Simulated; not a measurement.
# TaCuN2, PBE0: a self-consistent calculation at fixed positions

Program: an electronic-structure code (development build), plane waves with its own PAW datasets. The cell is strained, with displaced atoms. It was generated, and needn't be a real material.

## Input

Lengths are in Å, energies in eV and positions fractional. Keys for the starting density, mixing and convergence are left out.

```yaml
crystal:
  lattice:
    - [3.145589, -0.029284, -0.016875]
    - [-1.598155, 2.691516, 0.019803]
    - [-0.014372, -1.760253, 5.837724]
  atoms:
    - { symbol: Ta, position: [0.578056, 0.062555, 0.496409], spin: 0.0 }
    - { symbol: Cu, position: [0.056618, 0.994314, 0.014025], spin: 1.0 }
    - { symbol: "N", position: [0.117296, 0.176836, 0.310849], spin: 0.0 }
    - { symbol: "N", position: [0.953226, 0.862832, 0.620998], spin: 0.0 }
kpoints:
  mp_grid: { grid: [4, 4, 2], shift: [0, 0, 0] }
magnetization:
  spin_polarized: true
scf:
  occupations: { method: fermi_dirac, width: 0.0186 }
hamiltonian:
  pseudopotentials: { kind: paw }
  xc: pbe0
basis:
  ecutwfc: 420
```

## Result

The hybrid ran on the mesh above. Its free energy and density were then corrected to a 7×7×3 mesh, by adding the change that a PBE run showed between the two meshes.

- Free energy: -17322.7634 eV per cell, -4330.6908 eV per atom (its zero depends on the PAW datasets)
- Valence electrons: 42
- k-points at the start of the run: 20
- Spin: collinear, with every site's spin moment under 0.01 μB

Electrons near each atom are the smooth valence density's integral over a sphere (radii in Å: Ta 1.40, Cu 1.40, N 1.02). The spheres may overlap, only waves up to 11 Å⁻¹ are summed, and the values aren't ionic charges.

| Atom | Electrons |
|---|---|
| Ta 1 | 12.22 |
| Cu 2 | 18.83 |
| N 3 | 5.26 |
| N 4 | 5.35 |

Long-wave Fourier components of the smooth valence density, as its integral over the cell times exp(-iG·r), in electrons:

| h k l | d, Å | Re | Im |
|---|---|---|---|
| 0 0 1 | 5.845 | 1.97 | -2.95 |
| 0 0 2 | 2.922 | 18.2 | -3.37 |
| 1 -1 0 | 2.707 | 12.9 | -5.26 |
| 1 0 0 | 2.657 | 13.4 | -3.37 |
| 0 1 -1 | 2.643 | 10.8 | 3.12 |
| 1 -1 1 | 2.600 | 16.6 | -6.72 |
| 1 0 -1 | 2.575 | 17.1 | -5.98 |
| 0 1 0 | 2.566 | 21.7 | -1.97 |
| 1 -1 -1 | 2.334 | 12.2 | -2.93 |
| 1 0 1 | 2.288 | 10.6 | -7.39 |
| 0 1 -2 | 2.276 | 11.9 | 3.46 |
| 1 -1 2 | 2.142 | 2.83 | -7.49 |
| 1 0 -2 | 2.139 | 5.53 | 2.13 |
| 0 1 1 | 2.136 | 3.49 | 0.37 |

This state isn't known to be the ground state.
